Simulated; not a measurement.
# Zr4Ru8, PBE: a self-consistent calculation at fixed positions

Program: an electronic-structure code (development build), plane waves with its own PAW datasets. The cell is strained, with displaced atoms. It was generated, and needn't be a real material.

## Input

Lengths are in Å, energies in eV and positions fractional. Keys for the starting density, mixing and convergence are left out.

```yaml
crystal:
  lattice:
    - [5.029033, -0.000869, -0.000414]
    - [-2.515269, 4.353713, 0.000757]
    - [-0.000685, 0.001051, 8.323841]
  atoms:
    - { symbol: Zr, position: [0.333322, 0.678508, 0.049558] }
    - { symbol: Zr, position: [0.693041, 0.342231, 0.545099] }
    - { symbol: Zr, position: [0.322949, 0.639964, 0.430412] }
    - { symbol: Zr, position: [0.68025, 0.307354, 0.953167] }
    - { symbol: Ru, position: [0.839375, 0.671225, 0.239668] }
    - { symbol: Ru, position: [0.22011, 0.86256, 0.764484] }
    - { symbol: Ru, position: [0.322132, 0.165706, 0.236135] }
    - { symbol: Ru, position: [0.145242, 0.320915, 0.736292] }
    - { symbol: Ru, position: [0.816127, 0.171965, 0.260565] }
    - { symbol: Ru, position: [0.654698, 0.821175, 0.75059] }
    - { symbol: Ru, position: [0.012047, 0.978119, 0.004557] }
    - { symbol: Ru, position: [0.023793, 0.009774, 0.504391] }
kpoints:
  mp_grid: { grid: [4, 4, 2], shift: [0.0, 0.0, 0.5] }
magnetization:
  spin_polarized: false
scf:
  occupations: { method: fermi_dirac }
  lower_state_search: "off"
hamiltonian:
  pseudopotentials: { kind: paw }
  xc: pbe
basis:
  ecutwfc: 420
```

## Result

- Free energy: -63766.5365 eV per cell, -5313.8780 eV per atom (its zero depends on the PAW datasets)
- Energy extrapolated to zero smearing: -63766.3255 eV per cell
- Valence electrons: 176
- k-points at the start of the run: 16
- Spin: not polarised

Electrons near each atom are the smooth valence density's integral over a sphere (radii in Å: Zr 1.40, Ru 1.40). The spheres may overlap, only waves up to 11 Å⁻¹ are summed, and the values aren't ionic charges.

| Atom | Electrons |
|---|---|
| Zr 1 | 10.31 |
| Zr 2 | 10.23 |
| Zr 3 | 10.23 |
| Zr 4 | 10.28 |
| Ru 5 | 15.75 |
| Ru 6 | 15.74 |
| Ru 7 | 15.77 |
| Ru 8 | 15.67 |
| Ru 9 | 15.69 |
| Ru 10 | 15.65 |
| Ru 11 | 15.77 |
| Ru 12 | 15.61 |

Long-wave Fourier components of the smooth valence density, as its integral over the cell times exp(-iG·r), in electrons:

| h k l | d, Å | Re | Im |
|---|---|---|---|
| 0 0 1 | 8.324 | 1.87 | -1.75 |
| 1 -1 0 | 4.355 | 15.0 | -1.14 |
| 1 0 0 | 4.354 | 19.5 | -3.19 |
| 0 1 0 | 4.353 | 22.6 | -1.24 |
| 0 0 2 | 4.162 | -22.6 | -1.57 |
| 1 -1 -1 | 3.860 | 12.0 | -3.54 |
| 1 -1 1 | 3.859 | -15.9 | -6.25 |
| 1 0 -1 | 3.858 | -14.0 | 1.53 |
| 1 0 1 | 3.858 | 10.3 | -2.89 |
| 0 1 1 | 3.858 | -6.86 | 7.97 |
| 0 1 -1 | 3.857 | 13.9 | 2.19 |
| 1 -1 -2 | 3.009 | 3.56 | 1.85 |
| 0 1 2 | 3.009 | -2.81 | 0.47 |
| 1 -1 2 | 3.009 | -1.20 | -9.39 |

This state isn't known to be the ground state.
